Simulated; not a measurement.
# Li3CaB2, a composed functional: a self-consistent calculation at fixed positions

Program: an electronic-structure code (development build), plane waves with its own PAW datasets. The cell is a known structure type with other elements put in, at an estimated volume, with no exact symmetry. It was generated, and needn't be a real material.

## Input

Lengths are in Å, energies in eV and positions fractional. Keys for the starting density, mixing and convergence are left out.

```yaml
crystal:
  lattice:
    - [5.52954634, -0.02853849, -0.0117025]
    - [-2.78948845, 4.78271499, -0.00159548]
    - [-0.00615355, -0.00452185, 2.90598531]
  atoms:
    - { symbol: Li, position: [0.494985, 0.000786, 0.981176] }
    - { symbol: Li, position: [0.482869, 0.486065, 0.040794] }
    - { symbol: Li, position: [0.982343, 0.490491, 0.990809] }
    - { symbol: Ca, position: [0.989528, 0.999021, 0.486168] }
    - { symbol: B, position: [0.339551, 0.679844, 0.482695] }
    - { symbol: B, position: [0.661724, 0.327206, 0.470004] }
kpoints:
  mp_grid: { grid: [4, 4, 6], shift: [0.0, 0.5, 0.5] }
magnetization:
  spin_polarized: false
scf:
  occupations: { method: methfessel_paxton, width: 0.2222 }
  lower_state_search: "off"
hamiltonian:
  pseudopotentials: { kind: paw }
  xc: { exchange: r2scan, correlation: pbesol }
basis:
  ecutwfc: 500
```

## Result

- Free energy: -2751.5894 eV per cell, -458.5982 eV per atom (its zero depends on the PAW datasets)
- Energy extrapolated to zero smearing: -2751.5916 eV per cell
- Valence electrons: 25
- k-points at the start of the run: 48
- Spin: not polarised

Electrons near each atom are the smooth valence density's integral over a sphere (radii in Å: Li 1.40, Ca 1.40, B 1.15). The spheres may overlap, only waves up to 11 Å⁻¹ are summed, and the values aren't ionic charges.

| Atom | Electrons |
|---|---|
| Li 1 | 3.49 |
| Li 2 | 3.41 |
| Li 3 | 3.39 |
| Ca 4 | 8.48 |
| B 5 | 2.40 |
| B 6 | 2.44 |

Long-wave Fourier components of the smooth valence density, as its integral over the cell times exp(-iG·r), in electrons:

| h k l | d, Å | Re | Im |
|---|---|---|---|
| 1 -1 0 | 4.805 | 2.64 | 0.24 |
| 0 1 0 | 4.768 | 3.00 | -0.28 |
| 1 0 0 | 4.762 | 2.58 | 0.45 |
| 0 0 1 | 2.906 | -2.74 | -1.06 |
| 1 -2 0 | 2.768 | 5.59 | 0.39 |
| 2 -1 0 | 2.765 | 5.53 | 0.26 |
| 1 1 0 | 2.744 | 5.49 | 0.29 |
| 1 -1 -1 | 2.489 | -5.58 | 0.61 |
| 1 0 -1 | 2.486 | -5.53 | -0.42 |
| 0 1 -1 | 2.485 | -5.56 | -0.56 |
| 1 -1 1 | 2.484 | -5.63 | -1.39 |
| 0 1 1 | 2.478 | -5.74 | -0.05 |
| 1 0 1 | 2.475 | -5.43 | -0.28 |
| 2 -2 0 | 2.402 | 8.73 | 0.87 |

This state isn't known to be the ground state.
